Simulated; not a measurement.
# MnFe2Ge, PBE: a self-consistent calculation at fixed positions

Program: an electronic-structure code (development build), plane waves with its own PAW datasets. The cell is a known structure type with other elements put in, then strained and with its atoms displaced. It was generated, and needn't be a real material.

## Input

Lengths are in Å, energies in eV and positions fractional. Keys for the starting density, mixing and convergence are left out.

```yaml
crystal:
  lattice:
    - [0.00073, 2.856225, 2.861039]
    - [2.859836, -0.000755, 2.862524]
    - [2.856532, 2.854406, 0.002549]
  atoms:
    - { symbol: Mn, position: [0.028319, 0.988372, 0.033047] }
    - { symbol: Fe, position: [0.234594, 0.199476, 0.251341] }
    - { symbol: Fe, position: [0.78503, 0.753151, 0.717485] }
    - { symbol: Ge, position: [0.444039, 0.548033, 0.503869] }
kpoints:
  mp_grid: { grid: [6, 5, 6], shift: [0.5, 0.5, 0.5] }
magnetization:
  spin_polarized: false
scf:
  occupations: { method: gaussian, width: 0.0359 }
  lower_state_search: "off"
hamiltonian:
  pseudopotentials: { kind: paw }
  xc: pbe
basis:
  ecutwfc: 420
```

## Result

- Free energy: -17153.1872 eV per cell, -4288.2968 eV per atom (its zero depends on the PAW datasets)
- Energy extrapolated to zero smearing: -17153.1830 eV per cell
- Valence electrons: 61
- k-points at the start of the run: 90
- Spin: not polarised

Electrons near each atom are the smooth valence density's integral over a sphere (radii in Å: Mn 1.40, Fe 1.40, Ge 1.40). The spheres may overlap, only waves up to 11 Å⁻¹ are summed, and the values aren't ionic charges.

| Atom | Electrons |
|---|---|
| Mn 1 | 15.15 |
| Fe 2 | 16.43 |
| Fe 3 | 16.30 |
| Ge 4 | 13.71 |

Long-wave Fourier components of the smooth valence density, as the integral over the cell of the density times exp(-iG·r), in electrons:

| h k l | d, Å | Re | Im |
|---|---|---|---|
| 0 1 0 | 3.302 | 5.32 | 4.47 |
| 1 1 1 | 3.301 | -4.95 | -4.64 |
| 1 0 0 | 3.300 | 5.13 | -5.72 |
| 0 0 1 | 3.297 | -1.98 | -2.29 |
| 1 1 0 | 2.861 | -1.59 | -2.45 |
| 0 1 1 | 2.858 | -2.68 | -9.92 |
| 1 0 1 | 2.856 | -4.04 | -1.59 |
| 1 2 1 | 2.023 | 29.2 | 1.35 |
| 2 1 1 | 2.021 | 29.0 | 1.10 |
| 1 -1 0 | 2.021 | 29.6 | -0.97 |
| 0 1 -1 | 2.021 | 30.5 | 0.90 |
| 1 0 -1 | 2.020 | 30.4 | 0.31 |
| 1 1 2 | 2.019 | 30.0 | 0.97 |
| 2 2 1 | 1.725 | 6.56 | -1.04 |

This state isn't known to be the ground state. Spin polarisation was switched off, and a magnetic state may lie much lower.
